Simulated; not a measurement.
# Ni2S2Co3, a composed functional: a self-consistent calculation at fixed positions

Program: an electronic-structure code (development build), plane waves with its own PAW datasets. The cell is a known structure type with other elements put in, at an estimated volume. It was generated, and needn't be a real material.

## Input

Lengths are in Å, energies in eV and positions fractional. Keys for the starting density, mixing and convergence are left out.

```yaml
crystal:
  lattice:
    - [4.93007061, 0.0, 0.0]
    - [2.41419276, 4.29852218, 0.0]
    - [2.41419276, 1.41299784, 4.05964536]
  atoms:
    - { symbol: Ni, position: [0.5, 0.5, 0.5] }
    - { symbol: S, position: [0.215, 0.215, 0.215] }
    - { symbol: S, position: [0.785, 0.785, 0.785] }
    - { symbol: Ni, position: [0.0, 0.0, 0.0] }
    - { symbol: Co, position: [0.0, 0.5, 0.5] }
    - { symbol: Co, position: [0.5, 0.0, 0.5] }
    - { symbol: Co, position: [0.5, 0.5, 0.0] }
kpoints:
  mp_grid: { grid: [5, 5, 5], shift: [0.5, 0.5, 0.5] }
magnetization:
  spin_polarized: false
scf:
  occupations: { method: fermi_dirac, width: 0.1278 }
  lower_state_search: "off"
hamiltonian:
  pseudopotentials: { kind: paw }
  xc: { exchange: { rpbe: 0.36, slater: 0.64 }, correlation: lyp }
basis:
  ecutwfc: 420
```

## Result

- Free energy: -28512.2395 eV per cell, -4073.1771 eV per atom (its zero depends on the PAW datasets)
- Energy extrapolated to zero smearing: -28511.9646 eV per cell
- Valence electrons: 99
- k-points at the start of the run: 19
- Spin: not polarised

Electrons near each atom are the smooth valence density's integral over a sphere (radii in Å: Ni 1.38, S 1.32, Co 1.39). The spheres may overlap, only waves up to 11 Å⁻¹ are summed, and the values aren't ionic charges.

| Atom | Electrons |
|---|---|
| Ni 1 | 17.60 |
| S 2 | 6.00 |
| S 3 | 6.00 |
| Ni 4 | 17.63 |
| Co 5 | 17.73 |
| Co 6 | 17.73 |
| Co 7 | 17.73 |

Long-wave Fourier components of the smooth valence density, as its integral over the cell times exp(-iG·r), in electrons:

| h k l | d, Å | Re | Im |
|---|---|---|---|
| 0 1 0 | 4.060 | -12.6 | 0.00 |
| 1 0 0 | 4.060 | -12.6 | 0.00 |
| 0 0 1 | 4.060 | -12.6 | 0.00 |
| 1 1 1 | 4.005 | 38.1 | 0.00 |
| 1 1 0 | 3.504 | 9.72 | 0.00 |
| 0 1 1 | 3.504 | 9.72 | 0.00 |
| 1 0 1 | 3.504 | 9.72 | 0.00 |
| 0 1 -1 | 2.490 | 16.7 | 0.00 |
| 1 -1 0 | 2.490 | 16.7 | 0.00 |
| 1 0 -1 | 2.490 | 16.7 | 0.00 |
| 1 2 1 | 2.465 | 15.4 | 0.00 |
| 2 1 1 | 2.465 | 15.4 | 0.00 |
| 1 1 2 | 2.465 | 15.4 | 0.00 |
| 1 -1 1 | 2.123 | 30.6 | 0.00 |

This state isn't known to be the ground state.
